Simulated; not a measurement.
# BaPtGe3, a composed functional: a self-consistent calculation at fixed positions

Program: an electronic-structure code (development build), plane waves with its own PAW datasets. The cell is a known structure type with other elements put in, at an estimated volume. It was generated, and needn't be a real material.

## Input

Lengths are in Å, energies in eV and positions fractional. Keys for the starting density, mixing and convergence are left out.

```yaml
crystal:
  lattice:
    - [0.0, 4.591692, 0.0]
    - [4.591692, 0.0, 0.0]
    - [2.295846, 2.295846, -5.104346]
  atoms:
    - { symbol: Ba, position: [0.0, 0.0, 0.0] }
    - { symbol: Pt, position: [0.35808, 0.35808, 0.28384] }
    - { symbol: Ge, position: [0.60039, 0.60039, 0.79922] }
    - { symbol: Ge, position: [0.24971, 0.74971, 0.50058] }
    - { symbol: Ge, position: [0.74971, 0.24971, 0.50058] }
kpoints:
  mp_grid: { grid: [3, 3, 2], shift: [0, 0, 0] }
magnetization:
  spin_polarized: false
scf:
  occupations: { method: fermi_dirac, width: 0.0207 }
hamiltonian:
  pseudopotentials: { kind: paw }
  xc:
    exchange: pbe
    correlation: pbe
    exx: { coeff: 0.353, omega: 0.335 }
basis:
  ecutwfc: 420
```

## Result

The hybrid ran on the mesh above. Its free energy and density were then corrected to a 4×4×4 mesh, by adding the change that a PBE run showed between the two meshes.

- Free energy: -31374.5561 eV per cell, -6274.9112 eV per atom (its zero depends on the PAW datasets)
- Valence electrons: 70
- k-points at the start of the run: 8
- Spin: not polarised

Electrons near each atom are the smooth valence density's integral over a sphere (radii in Å: Ba 1.40, Pt 1.40, Ge 1.40). The spheres may overlap, only waves up to 11 Å⁻¹ are summed, and the values aren't ionic charges.

| Atom | Electrons |
|---|---|
| Ba 1 | 7.32 |
| Pt 2 | 17.23 |
| Ge 3 | 12.96 |
| Ge 4 | 12.91 |
| Ge 5 | 12.91 |

Long-wave Fourier components of the smooth valence density, as its integral over the cell times exp(-iG·r), in electrons:

| h k l | d, Å | Re | Im |
|---|---|---|---|
| 0 0 1 | 5.104 | -16.9 | -3.13 |
| 0 1 0 | 4.188 | -12.3 | -4.11 |
| 0 1 1 | 4.188 | -12.3 | 4.11 |
| 1 0 0 | 4.188 | -12.3 | -4.11 |
| 1 0 1 | 4.188 | -12.3 | 4.11 |
| 1 1 1 | 3.247 | 5.45 | 0.00 |
| 1 -1 0 | 3.247 | 5.45 | 0.00 |
| 1 1 0 | 2.740 | 21.7 | 1.05 |
| 1 1 2 | 2.740 | 21.7 | -1.05 |
| 1 -1 1 | 2.740 | 21.7 | -1.05 |
| 1 -1 -1 | 2.740 | 21.7 | 1.05 |
| 0 1 2 | 2.734 | 14.5 | -4.22 |
| 0 1 -1 | 2.734 | 14.5 | 4.23 |
| 1 0 2 | 2.734 | 14.5 | -4.22 |

This state isn't known to be the ground state.
